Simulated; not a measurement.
# Pd3LuB, PBE: a self-consistent calculation at fixed positions

Program: an electronic-structure code (development build), plane waves with its own PAW datasets. The cell matches entry 1511229 of the Crystallography Open Database, at 1.020 times its volume per atom.

## Input

Lengths are in Å, energies in eV and positions fractional. Keys for the starting density, mixing and convergence are left out.

```yaml
crystal:
  lattice:
    - [4.116996, 0.0, 0.0]
    - [0.0, 4.116996, 0.0]
    - [0.0, 0.0, 4.116996]
  atoms:
    - { symbol: Pd, position: [0.0, 0.5, 0.5] }
    - { symbol: Pd, position: [0.5, 0.0, 0.5] }
    - { symbol: Pd, position: [0.5, 0.5, 0.0] }
    - { symbol: Lu, position: [0.0, 0.0, 0.0] }
    - { symbol: B, position: [0.5, 0.5, 0.5] }
kpoints:
  mp_grid: { grid: [5, 5, 5], shift: [0.0, 0.0, 0.0] }
magnetization:
  spin_polarized: false
scf:
  occupations: { method: fermi_dirac }
  lower_state_search: "off"
hamiltonian:
  pseudopotentials: { kind: paw }
  xc: pbe
basis:
  ecutwfc: 420
```

## Result

- Free energy: -35809.4303 eV per cell, -7161.8861 eV per atom (its zero depends on the PAW datasets)
- Energy extrapolated to zero smearing: -35809.3824 eV per cell
- Valence electrons: 82
- k-points at the start of the run: 10
- Spin: not polarised

Electrons near each atom are the smooth valence density's integral over a sphere (radii in Å: Pd 1.40, Lu 1.40, B 1.15). The spheres may overlap, only waves up to 11 Å⁻¹ are summed, and the values aren't ionic charges.

| Atom | Electrons |
|---|---|
| Pd 1 | 17.73 |
| Pd 2 | 17.73 |
| Pd 3 | 17.73 |
| Lu 4 | 22.96 |
| B 5 | 3.51 |

Long-wave Fourier components of the smooth valence density, as its integral over the cell times exp(-iG·r), in electrons:

| h k l | d, Å | Re | Im |
|---|---|---|---|
| 0 0 1 | 4.117 | 3.87 | 0.00 |
| 0 1 0 | 4.117 | 3.87 | 0.00 |
| 1 0 0 | 4.117 | 3.87 | 0.00 |
| 0 1 1 | 2.911 | 6.77 | 0.00 |
| 0 1 -1 | 2.911 | 6.77 | 0.00 |
| 1 0 1 | 2.911 | 6.77 | 0.00 |
| 1 0 -1 | 2.911 | 6.77 | 0.00 |
| 1 1 0 | 2.911 | 6.77 | 0.00 |
| 1 -1 0 | 2.911 | 6.77 | 0.00 |
| 1 1 1 | 2.377 | 41.6 | 0.00 |
| 1 1 -1 | 2.377 | 41.6 | 0.00 |
| 1 -1 1 | 2.377 | 41.6 | 0.00 |
| 1 -1 -1 | 2.377 | 41.6 | 0.00 |
| 0 0 2 | 2.058 | 36.5 | 0.00 |

This state isn't known to be the ground state.
